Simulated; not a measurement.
# Bi2PrClO4Hg, a composed functional: a self-consistent calculation at fixed positions

Program: an electronic-structure code (development build), plane waves with its own PAW datasets. The cell is a crystal's, with a point defect. It was generated, and needn't be a real material.

## Input

Lengths are in Å, energies in eV and positions fractional. Keys for the starting density, mixing and convergence are left out.

```yaml
crystal:
  lattice:
    - [4.188104, 0.008383, -0.036292]
    - [0.008383, 4.12335, -0.005386]
    - [-0.085083, -0.012626, 9.585312]
  atoms:
    - { symbol: Bi, position: [0.500911, 0.492206, 0.722398] }
    - { symbol: Bi, position: [0.499156, 0.512727, 0.27792] }
    - { symbol: Pr, position: [0.023015, 0.000348, 0.000444] }
    - { symbol: Cl, position: [0.99637, 0.013348, 0.499901] }
    - { symbol: O, position: [0.487533, 0.984614, 0.847313] }
    - { symbol: O, position: [0.961421, 0.499591, 0.843319] }
    - { symbol: O, position: [0.504879, 0.023445, 0.167588] }
    - { symbol: O, position: [0.996566, 0.491788, 0.167092] }
    - { symbol: Hg, position: [0.493216, 0.881449, 0.49836] }
kpoints:
  mp_grid: { grid: [4, 5, 2], shift: [0.5, 0.0, 0.5] }
magnetization:
  spin_polarized: false
scf:
  occupations: { method: fermi_dirac }
  lower_state_search: "off"
hamiltonian:
  pseudopotentials: { kind: paw }
  xc: { exchange: { b88: 0.39, rpbe: 0.61 }, correlation: pbe }
basis:
  ecutwfc: 420
```

## Result

- Free energy: -48993.5663 eV per cell, -5443.7296 eV per atom (its zero depends on the PAW datasets)
- Energy extrapolated to zero smearing: -48993.2869 eV per cell
- Valence electrons: 94
- k-points at the start of the run: 20
- Spin: not polarised

Electrons near each atom are the smooth valence density's integral over a sphere (radii in Å: Bi 1.40, Pr 1.40, Cl 1.28, O 0.95, Hg 1.40). The spheres may overlap, only waves up to 11 Å⁻¹ are summed, and the values aren't ionic charges.

| Atom | Electrons |
|---|---|
| Bi 1 | 12.73 |
| Bi 2 | 12.77 |
| Pr 3 | 10.25 |
| Cl 4 | 6.69 |
| O 5 | 5.58 |
| O 6 | 5.58 |
| O 7 | 5.59 |
| O 8 | 5.58 |
| Hg 9 | 19.29 |

Long-wave Fourier components of the smooth valence density, as its integral over the cell times exp(-iG·r), in electrons:

| h k l | d, Å | Re | Im |
|---|---|---|---|
| 0 0 1 | 9.584 | -6.06 | -0.72 |
| 0 0 2 | 4.792 | 0.01 | 1.10 |
| 1 0 0 | 4.188 | -23.4 | -0.58 |
| 0 1 0 | 4.123 | 3.59 | 9.71 |
| 1 0 -1 | 3.862 | 21.5 | -0.02 |
| 1 0 1 | 3.813 | 20.3 | 0.12 |
| 0 1 -1 | 3.791 | -4.44 | -9.64 |
| 0 1 1 | 3.784 | -4.32 | -10.1 |
| 0 0 3 | 3.195 | -21.1 | 1.76 |
| 1 0 -2 | 3.181 | 12.6 | -1.19 |
| 0 1 -2 | 3.130 | 36.3 | 8.30 |
| 1 0 2 | 3.126 | 11.4 | -2.23 |
| 0 1 2 | 3.122 | 32.7 | 8.79 |
| 1 1 0 | 2.944 | -2.01 | -11.4 |

This state isn't known to be the ground state.
